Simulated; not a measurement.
# Eu4Si2S7, r2SCAN: a self-consistent calculation at fixed positions

Program: an electronic-structure code (development build), plane waves with its own PAW datasets. The cell is a crystal's, with a point defect. It was generated, and needn't be a real material.

## Input

Lengths are in Å, energies in eV and positions fractional. Keys for the starting density, mixing and convergence are left out.

```yaml
crystal:
  lattice:
    - [6.42094, -0.091726, -0.190955]
    - [-0.092668, 6.480738, 0.038321]
    - [-2.762298, 0.081499, 7.820214]
  atoms:
    - { symbol: Eu, position: [0.729724, 0.246712, 0.047659] }
    - { symbol: Eu, position: [0.28299, 0.744184, 0.94567] }
    - { symbol: Eu, position: [0.791207, 0.242005, 0.585161] }
    - { symbol: Eu, position: [0.225153, 0.744424, 0.432489] }
    - { symbol: Si, position: [0.285791, 0.249531, 0.208132] }
    - { symbol: Si, position: [0.723303, 0.745303, 0.793536] }
    - { symbol: S, position: [0.110439, 0.242316, 0.935399] }
    - { symbol: S, position: [0.885889, 0.746075, 0.058432] }
    - { symbol: S, position: [0.07988, 0.250296, 0.365238] }
    - { symbol: S, position: [0.904454, 0.760657, 0.629319] }
    - { symbol: S, position: [0.500216, 0.992188, 0.263885] }
    - { symbol: S, position: [0.500354, 0.491584, 0.732263] }
    - { symbol: S, position: [0.498772, 0.998048, 0.72846] }
kpoints:
  mp_grid: { grid: [3, 3, 3], shift: [0.0, 0.0, 0.0] }
magnetization:
  spin_polarized: false
scf:
  occupations: { method: gaussian, width: 0.0917 }
hamiltonian:
  pseudopotentials: { kind: paw }
  xc: r2scan
total_charge: -1
basis:
  ecutwfc: 500
```

## Result

- Free energy: -42719.4402 eV per cell, -3286.1108 eV per atom (its zero depends on the PAW datasets)
- Energy extrapolated to zero smearing: -42719.3555 eV per cell
- Valence electrons: 119
- k-points at the start of the run: 14
- Spin: not polarised

Electrons near each atom are the smooth valence density's integral over a sphere (radii in Å: Eu 1.40, Si 1.40, S 1.32). The spheres may overlap, only waves up to 11 Å⁻¹ are summed, and the values aren't ionic charges.

| Atom | Electrons |
|---|---|
| Eu 1 | 14.81 |
| Eu 2 | 14.79 |
| Eu 3 | 14.78 |
| Eu 4 | 14.78 |
| Si 5 | 3.83 |
| Si 6 | 4.39 |
| S 7 | 5.50 |
| S 8 | 5.52 |
| S 9 | 5.49 |
| S 10 | 5.53 |
| S 11 | 5.51 |
| S 12 | 5.56 |
| S 13 | 5.54 |

Long-wave Fourier components of the smooth valence density, as its integral over the cell times exp(-iG·r), in electrons:

| h k l | d, Å | Re | Im |
|---|---|---|---|
| 0 0 1 | 7.734 | 4.58 | 7.39 |
| 0 1 0 | 6.479 | 5.40 | -0.06 |
| 1 0 0 | 5.990 | 1.01 | 0.34 |
| 1 0 -1 | 5.870 | 3.72 | 5.40 |
| 0 1 1 | 4.992 | -4.74 | -4.75 |
| 0 1 -1 | 4.941 | 2.73 | 2.92 |
| 1 -1 0 | 4.449 | -39.2 | 4.19 |
| 1 -1 -1 | 4.418 | 3.22 | -3.93 |
| 1 1 0 | 4.348 | 31.7 | -0.73 |
| 1 1 -1 | 4.285 | -2.21 | -6.11 |
| 1 0 1 | 4.077 | -14.0 | -2.35 |
| 1 0 -2 | 3.965 | -23.3 | -0.88 |
| 0 0 2 | 3.867 | 22.6 | -1.60 |
| 1 -1 1 | 3.466 | -0.27 | 1.78 |

This state isn't known to be the ground state.
